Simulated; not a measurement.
# Mo6Au2K2P2H4O4, PBE: a self-consistent calculation at fixed positions

Program: an electronic-structure code (development build), plane waves with its own PAW datasets. The cell is a stack of two films. It was generated, and needn't be a real material.

## Input

Lengths are in Å, energies in eV and positions fractional. Keys for the starting density, mixing and convergence are left out.

```yaml
crystal:
  lattice:
    - [5.24553, 0.027805, -0.001186]
    - [-0.021355, -5.345765, -0.027518]
    - [-0.002887, 0.066973, 12.959574]
  atoms:
    - { symbol: Mo, position: [0.439109, 0.988811, 0.245207] }
    - { symbol: Mo, position: [0.193971, 0.255787, 0.054421] }
    - { symbol: Mo, position: [0.445949, 0.511143, 0.250655] }
    - { symbol: Mo, position: [0.707226, 0.274847, 0.05473] }
    - { symbol: Mo, position: [0.944607, 0.748143, 0.358046] }
    - { symbol: Mo, position: [0.930721, 0.75562, 0.159915] }
    - { symbol: Au, position: [0.462034, 0.765529, 0.053395] }
    - { symbol: Au, position: [0.944117, 0.264085, 0.257159] }
    - { symbol: K, position: [0.458457, 0.552441, 0.724736] }
    - { symbol: K, position: [0.513983, 0.032465, 0.473865] }
    - { symbol: P, position: [0.924449, 0.080707, 0.725129] }
    - { symbol: P, position: [0.052291, 0.505371, 0.469051] }
    - { symbol: H, position: [0.96531, 0.936282, 0.79311] }
    - { symbol: H, position: [0.096759, 0.036621, 0.657339] }
    - { symbol: H, position: [0.463877, 0.126417, 0.913272] }
    - { symbol: H, position: [0.893671, 0.573179, 0.541249] }
    - { symbol: O, position: [0.982628, 0.345994, 0.770911] }
    - { symbol: O, position: [0.641417, 0.037864, 0.67637] }
    - { symbol: O, position: [0.448575, 0.680913, 0.940906] }
    - { symbol: O, position: [0.325434, 0.554007, 0.517053] }
kpoints:
  mp_grid: { grid: [4, 4, 2], shift: [0.0, 0.5, 0.5] }
magnetization:
  spin_polarized: false
scf:
  occupations: { method: fermi_dirac }
  lower_state_search: "off"
hamiltonian:
  pseudopotentials: { kind: paw }
  xc: pbe
basis:
  ecutwfc: 420
```

## Result

- Free energy: -62938.6594 eV per cell, -3146.9330 eV per atom (its zero depends on the PAW datasets)
- Energy extrapolated to zero smearing: -62938.4707 eV per cell
- Valence electrons: 178
- k-points at the start of the run: 16
- Spin: not polarised

Electrons near each atom are the smooth valence density's integral over a sphere (radii in Å: Mo 1.40, Au 1.40, K 1.40, P 1.39, H 0.66, O 0.95). The spheres may overlap, only waves up to 11 Å⁻¹ are summed, and the values aren't ionic charges.

| Atom | Electrons |
|---|---|
| Mo 1 | 12.51 |
| Mo 2 | 12.39 |
| Mo 3 | 12.42 |
| Mo 4 | 12.42 |
| Mo 5 | 12.91 |
| Mo 6 | 12.37 |
| Au 7 | 19.28 |
| Au 8 | 17.88 |
| K 9 | 7.82 |
| K 10 | 7.89 |
| P 11 | 7.41 |
| P 12 | 6.52 |
| H 13 | 0.96 |
| H 14 | 0.89 |
| H 15 | 0.53 |
| H 16 | 0.83 |
| O 17 | 5.78 |
| O 18 | 5.73 |
| O 19 | 6.14 |
| O 20 | 5.74 |

Long-wave Fourier components of the smooth valence density, as its integral over the cell times exp(-iG·r), in electrons:

| h k l | d, Å | Re | Im |
|---|---|---|---|
| 0 0 1 | 12.959 | 23.3 | -55.1 |
| 0 0 2 | 6.479 | -16.4 | -24.1 |
| 0 1 0 | 5.345 | -5.95 | 1.77 |
| 1 0 0 | 5.245 | -11.7 | 0.23 |
| 0 1 -1 | 4.960 | -5.79 | -2.09 |
| 0 1 1 | 4.924 | 3.12 | -3.92 |
| 1 0 -1 | 4.863 | -13.1 | 6.05 |
| 1 0 1 | 4.861 | -12.1 | -9.78 |
| 0 0 3 | 4.320 | 14.5 | -12.4 |
| 0 1 -2 | 4.144 | 4.47 | 14.3 |
| 0 1 2 | 4.103 | -5.22 | 6.86 |
| 1 0 -2 | 4.078 | -21.8 | -22.3 |
| 1 0 2 | 4.076 | -19.7 | 0.06 |
| 1 -1 0 | 3.761 | -10.9 | 29.1 |

This state isn't known to be the ground state.
